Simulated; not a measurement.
# Cd2Cr2S8, a composed functional: a self-consistent calculation at fixed positions

Program: an electronic-structure code (development build), plane waves with its own PAW datasets. The cell is a known structure type with other elements put in, at an estimated volume. It was generated, and needn't be a real material.

## Input

Lengths are in Å, energies in eV and positions fractional. Keys for the starting density, mixing and convergence are left out.

```yaml
crystal:
  lattice:
    - [3.47399017, 5.33702369, 0.0]
    - [3.47399017, -5.33702369, 0.0]
    - [0.0, 0.0, -8.47511762]
  atoms:
    - { symbol: Cd, position: [0.0, 0.0, 0.0] }
    - { symbol: Cd, position: [0.0, 0.0, 0.5] }
    - { symbol: Cr, position: [0.355, 0.645, 0.75] }
    - { symbol: Cr, position: [0.645, 0.355, 0.25] }
    - { symbol: S, position: [0.24, 0.76, 0.97] }
    - { symbol: S, position: [0.76, 0.24, 0.47] }
    - { symbol: S, position: [0.76, 0.24, 0.03] }
    - { symbol: S, position: [0.24, 0.76, 0.53] }
    - { symbol: S, position: [0.24, 0.28, 0.75] }
    - { symbol: S, position: [0.76, 0.72, 0.25] }
    - { symbol: S, position: [0.28, 0.24, 0.25] }
    - { symbol: S, position: [0.72, 0.76, 0.75] }
kpoints:
  mp_grid: { grid: [3, 3, 2], shift: [0.0, 0.0, 0.5] }
magnetization:
  spin_polarized: false
scf:
  occupations: { method: fermi_dirac }
  lower_state_search: "off"
hamiltonian:
  pseudopotentials: { kind: paw }
  xc: { exchange: r2scan, correlation: pbe }
basis:
  ecutwfc: 500
```

## Result

- Free energy: -30549.7224 eV per cell, -2545.8102 eV per atom (its zero depends on the PAW datasets)
- Energy extrapolated to zero smearing: -30549.6943 eV per cell
- Valence electrons: 116
- k-points at the start of the run: 4
- Spin: not polarised

Electrons near each atom are the smooth valence density's integral over a sphere (radii in Å: Cd 1.40, Cr 1.40, S 1.32). The spheres may overlap, only waves up to 11 Å⁻¹ are summed, and the values aren't ionic charges.

| Atom | Electrons |
|---|---|
| Cd 1 | 18.56 |
| Cd 2 | 18.56 |
| Cr 3 | 13.74 |
| Cr 4 | 13.74 |
| S 5 | 5.19 |
| S 6 | 5.19 |
| S 7 | 5.19 |
| S 8 | 5.19 |
| S 9 | 5.31 |
| S 10 | 5.31 |
| S 11 | 5.31 |
| S 12 | 5.31 |

Long-wave Fourier components of the smooth valence density, as its integral over the cell times exp(-iG·r), in electrons:

| h k l | d, Å | Re | Im |
|---|---|---|---|
| 1 0 0 | 5.823 | 20.1 | 0.00 |
| 0 1 0 | 5.823 | 20.1 | 0.00 |
| 1 -1 0 | 5.337 | 27.9 | 0.00 |
| 1 0 1 | 4.799 | 21.6 | 0.00 |
| 1 0 -1 | 4.799 | -21.6 | 0.00 |
| 0 1 1 | 4.799 | -21.6 | 0.00 |
| 0 1 -1 | 4.799 | 21.6 | 0.00 |
| 1 -1 1 | 4.516 | -25.6 | 0.00 |
| 1 -1 -1 | 4.516 | 25.6 | 0.00 |
| 0 0 2 | 4.238 | 8.61 | 0.00 |
| 1 1 0 | 3.474 | 49.2 | 0.00 |
| 1 0 2 | 3.426 | 42.8 | 0.00 |
| 1 0 -2 | 3.426 | 42.8 | 0.00 |
| 0 1 2 | 3.426 | 42.8 | 0.00 |

This state isn't known to be the ground state.
